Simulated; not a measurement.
# Na4Ge4Al4, PBE: a self-consistent calculation at fixed positions

Program: an electronic-structure code (development build), plane waves with its own PAW datasets. The cell is a crystal's, with a point defect. It was generated, and needn't be a real material.

## Input

Lengths are in Å, energies in eV and positions fractional. Keys for the starting density, mixing and convergence are left out.

```yaml
crystal:
  lattice:
    - [8.433257, 0.014779, 0.091275]
    - [0.007389, 4.267478, -0.001992]
    - [0.0814, -0.003553, 7.472594]
  atoms:
    - { symbol: Na, position: [0.133414, 0.255705, 0.610767] }
    - { symbol: Na, position: [0.63115, 0.259403, 0.611841] }
    - { symbol: Na, position: [0.381497, 0.768429, 0.37509] }
    - { symbol: Na, position: [0.87328, 0.761049, 0.378302] }
    - { symbol: Ge, position: [0.11122, 0.232719, 0.20727] }
    - { symbol: Ge, position: [0.623949, 0.259049, 0.221896] }
    - { symbol: Ge, position: [0.369942, 0.767802, 0.775748] }
    - { symbol: Al, position: [0.880729, 0.764962, 0.790127] }
    - { symbol: Ge, position: [0.378129, 0.257668, 0.011909] }
    - { symbol: Al, position: [0.88123, 0.271096, 0.983258] }
    - { symbol: Al, position: [0.136339, 0.764438, 0.993506] }
    - { symbol: Al, position: [0.620782, 0.764626, 0.003009] }
kpoints:
  mp_grid: { grid: [2, 4, 3], shift: [0.0, 0.5, 0.5] }
magnetization:
  spin_polarized: false
scf:
  occupations: { method: fermi_dirac }
  lower_state_search: "off"
hamiltonian:
  pseudopotentials: { kind: paw }
  xc: pbe
basis:
  ecutwfc: 420
```

## Result

- Free energy: -25276.0565 eV per cell, -2106.3380 eV per atom (its zero depends on the PAW datasets)
- Energy extrapolated to zero smearing: -25275.9873 eV per cell
- Valence electrons: 104
- k-points at the start of the run: 12
- Spin: not polarised

Electrons near each atom are the smooth valence density's integral over a sphere (radii in Å: Na 1.40, Ge 1.40, Al 1.40). The spheres may overlap, only waves up to 11 Å⁻¹ are summed, and the values aren't ionic charges.

| Atom | Electrons |
|---|---|
| Na 1 | 8.26 |
| Na 2 | 8.25 |
| Na 3 | 8.24 |
| Na 4 | 8.28 |
| Ge 5 | 12.96 |
| Ge 6 | 12.92 |
| Ge 7 | 12.88 |
| Al 8 | 2.13 |
| Ge 9 | 12.86 |
| Al 10 | 2.10 |
| Al 11 | 2.08 |
| Al 12 | 1.98 |

Long-wave Fourier components of the smooth valence density, as the integral over the cell of the density times exp(-iG·r), in electrons:

| h k l | d, Å | Re | Im |
|---|---|---|---|
| 1 0 0 | 8.432 | -14.7 | -14.5 |
| 0 0 1 | 7.471 | 3.58 | -11.9 |
| 1 0 1 | 5.653 | 0.46 | -15.6 |
| 1 0 -1 | 5.532 | -15.4 | -2.93 |
| 0 1 0 | 4.268 | 2.20 | -20.1 |
| 2 0 0 | 4.216 | 1.04 | 0.17 |
| 1 1 0 | 3.813 | 1.43 | -2.44 |
| 1 -1 0 | 3.802 | 0.01 | -1.75 |
| 0 0 2 | 3.736 | -14.4 | -6.44 |
| 0 1 -1 | 3.707 | 13.7 | -11.1 |
| 2 0 1 | 3.706 | -11.3 | 3.98 |
| 0 1 1 | 3.704 | -14.6 | -12.3 |
| 2 0 -1 | 3.638 | 14.1 | 11.4 |
| 1 0 2 | 3.443 | -0.42 | -3.19 |

This state isn't known to be the ground state.
